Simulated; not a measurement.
# Ni2S2, PBE: a self-consistent calculation at fixed positions

Program: an electronic-structure code (development build), plane waves with its own PAW datasets. The cell is a known structure type with other elements put in, at an estimated volume, with no exact symmetry. It was generated, and needn't be a real material.

## Input

Lengths are in Å, energies in eV and positions fractional. Keys for the starting density, mixing and convergence are left out.

```yaml
crystal:
  lattice:
    - [3.056831, -0.031059, -0.053463]
    - [-0.062118, 6.060394, -0.098724]
    - [-0.053463, -0.049362, 3.075288]
  atoms:
    - { symbol: Ni, position: [0.497676, 0.268623, 0.496156], spin: 1.64, spin_axis: [0.0, 0.0, 1.0] }
    - { symbol: S, position: [0.993857, 0.0130755, 0.001491] }
    - { symbol: Ni, position: [0.497676, 0.768623, 0.496156], spin: 1.64, spin_axis: [0.86603, 0.0, -0.5] }
    - { symbol: S, position: [0.993857, 0.5130755, 0.001491] }
kpoints:
  mp_grid: { grid: [6, 3, 6], shift: [0.0, 0.0, 0.0] }
magnetization:
  noncollinear: true
  spin_orbit: false
scf:
  occupations: { method: methfessel_paxton, width: 0.1018 }
hamiltonian:
  pseudopotentials: { kind: paw }
  xc: pbe
basis:
  ecutwfc: 420
```

## Result

The moments were held by a constraint that the input above leaves out: spin_locking {"lock_directions": true}.

- Free energy: -13482.6597 eV per cell, -3370.6649 eV per atom (its zero depends on the PAW datasets)
- Energy extrapolated to zero smearing: -13482.6582 eV per cell
- Valence electrons: 48
- k-points at the start of the run: 56
- Spin: spinor wavefunctions, with every site's spin moment under 0.01 μB

Electrons near each atom are the smooth valence density's integral over a sphere (radii in Å: Ni 1.38, S 1.32). The spheres may overlap, only waves up to 11 Å⁻¹ are summed, and the values aren't ionic charges.

| Atom | Electrons |
|---|---|
| Ni 1 | 17.32 |
| S 2 | 5.18 |
| Ni 3 | 17.32 |
| S 4 | 5.18 |

Long-wave Fourier components of the smooth valence density, as the integral over the cell of the density times exp(-iG·r), in electrons:

| h k l | d, Å | Re | Im |
|---|---|---|---|
| 0 0 1 | 3.073 | -22.1 | -0.72 |
| 1 0 0 | 3.055 | -22.1 | -0.19 |
| 0 2 0 | 3.029 | -21.4 | 5.48 |
| 1 0 -1 | 2.206 | 25.0 | -0.11 |
| 0 2 -1 | 2.193 | 24.1 | -6.13 |
| 1 -2 0 | 2.174 | 23.9 | 5.97 |
| 1 0 1 | 2.129 | 24.1 | 0.92 |
| 1 2 0 | 2.128 | 23.6 | -5.07 |
| 0 2 1 | 2.122 | 23.5 | -4.94 |
| 1 2 -1 | 1.790 | -17.7 | 4.50 |
| 1 -2 -1 | 1.776 | -17.7 | -4.05 |
| 1 -2 1 | 1.773 | -17.5 | -4.94 |
| 1 2 1 | 1.712 | -17.4 | 3.46 |
| 0 0 2 | 1.536 | 16.3 | 0.78 |
